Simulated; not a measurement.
# F6Ti2, r2SCAN +U with spin-orbit coupling: a self-consistent calculation at fixed positions

Program: an electronic-structure code (development build), plane waves with its own PAW datasets. The cell matches entry 1540115 of the Crystallography Open Database, at 1.010 times its volume per atom.

## Input

Lengths are in Å, energies in eV and positions fractional. Keys for the starting density, mixing and convergence are left out.

```yaml
crystal:
  lattice:
    - [5.45117, 0.0, 0.0]
    - [-2.725585, 4.720853, 0.0]
    - [-2.725585, 1.573614, 4.561907]
  atoms:
    - { symbol: F, position: [0.8103, 0.75, 0.75] }
    - { symbol: F, position: [0.25, 0.3103, 0.75] }
    - { symbol: F, position: [0.6897, 0.1897, 0.75] }
    - { symbol: F, position: [0.1897, 0.25, 0.25] }
    - { symbol: F, position: [0.75, 0.6897, 0.25] }
    - { symbol: F, position: [0.3103, 0.8103, 0.25] }
    - { symbol: Ti, position: [0.0, 0.0, 0.0], spin: 1, spin_axis: [-0.49179, 0.28393, 0.82312] }
    - { symbol: Ti, position: [0.5, 0.5, 0.5], spin: 1, spin_axis: [-0.49179, 0.28393, 0.82312] }
kpoints:
  mp_grid: { grid: [4, 4, 4], shift: [0.0, 0.0, 0.5] }
magnetization:
  noncollinear: true
  spin_orbit: true
scf:
  occupations: { method: fermi_dirac }
hamiltonian:
  pseudopotentials: { kind: paw_fr }
  xc: r2scan
  hubbard:
    projectors: all-electron-ortho-atomic
    sites: [{ species: Ti, l: d, u_eff: 3.93 }]
basis:
  ecutwfc: 500
```

## Result

- Free energy: -9873.4145 eV per cell, -1234.1768 eV per atom (its zero depends on the PAW datasets)
- Energy extrapolated to zero smearing: -9873.4145 eV per cell
- Valence electrons: 66
- k-points at the start of the run: 32
- Spin: spinor wavefunctions
- Total spin moment of the cell: about (-1.0, 0.6, 1.6) μB

Electrons near each atom are the smooth valence density's integral over a sphere (radii in Å: F 0.96, Ti 1.40). The spheres may overlap, only waves up to 11 Å⁻¹ are summed, and the values aren't ionic charges. The spin moments are the program's own, under a smooth weight round each atom that overlaps its neighbours', so an atom can show some of a neighbour's spin and they needn't add up to the total.

| Atom | Electrons | Spin moment (x, y, z), μB |
|---|---|---|
| F 1 | 6.81 | -0.05, 0.03, 0.08 |
| F 2 | 6.81 | -0.05, 0.03, 0.08 |
| F 3 | 6.81 | -0.05, 0.03, 0.08 |
| F 4 | 6.81 | -0.05, 0.03, 0.08 |
| F 5 | 6.81 | -0.05, 0.03, 0.08 |
| F 6 | 6.81 | -0.05, 0.03, 0.08 |
| Ti 7 | 11.39 | -0.41, 0.24, 0.68 |
| Ti 8 | 11.39 | -0.41, 0.24, 0.68 |

Eigenvalues of the Hubbard occupation matrices (spin and orbital together):

- Ti 7 3d: 0.06 0.07 0.07 0.08 0.09 0.15 0.16 0.16 0.17 0.98
- Ti 8 3d: 0.06 0.07 0.07 0.08 0.09 0.15 0.16 0.16 0.17 0.98

Long-wave Fourier components of the smooth valence density, as its integral over the cell times exp(-iG·r), in electrons:

| h k l | d, Å | Re | Im |
|---|---|---|---|
| 0 1 0 | 4.463 | 0.04 | 0.00 |
| 1 -1 -1 | 4.463 | -0.04 | 0.00 |
| 1 0 -1 | 3.886 | 27.1 | 0.00 |
| 1 -1 0 | 3.886 | 27.1 | 0.00 |
| 0 1 1 | 3.886 | 27.1 | 0.00 |
| 0 1 -1 | 2.770 | 4.39 | 0.00 |
| 1 0 1 | 2.770 | 4.33 | 0.00 |
| 1 -1 -2 | 2.770 | 4.39 | 0.00 |
| 1 1 0 | 2.726 | 1.26 | 0.00 |
| 1 -2 -1 | 2.726 | 1.36 | 0.00 |
| 2 -1 -1 | 2.726 | 1.27 | 0.00 |
| 1 -1 1 | 2.368 | 0.19 | 0.00 |
| 0 1 2 | 2.368 | -0.19 | 0.00 |
| 1 1 -1 | 2.340 | 13.4 | 0.00 |

This state isn't known to be the ground state.
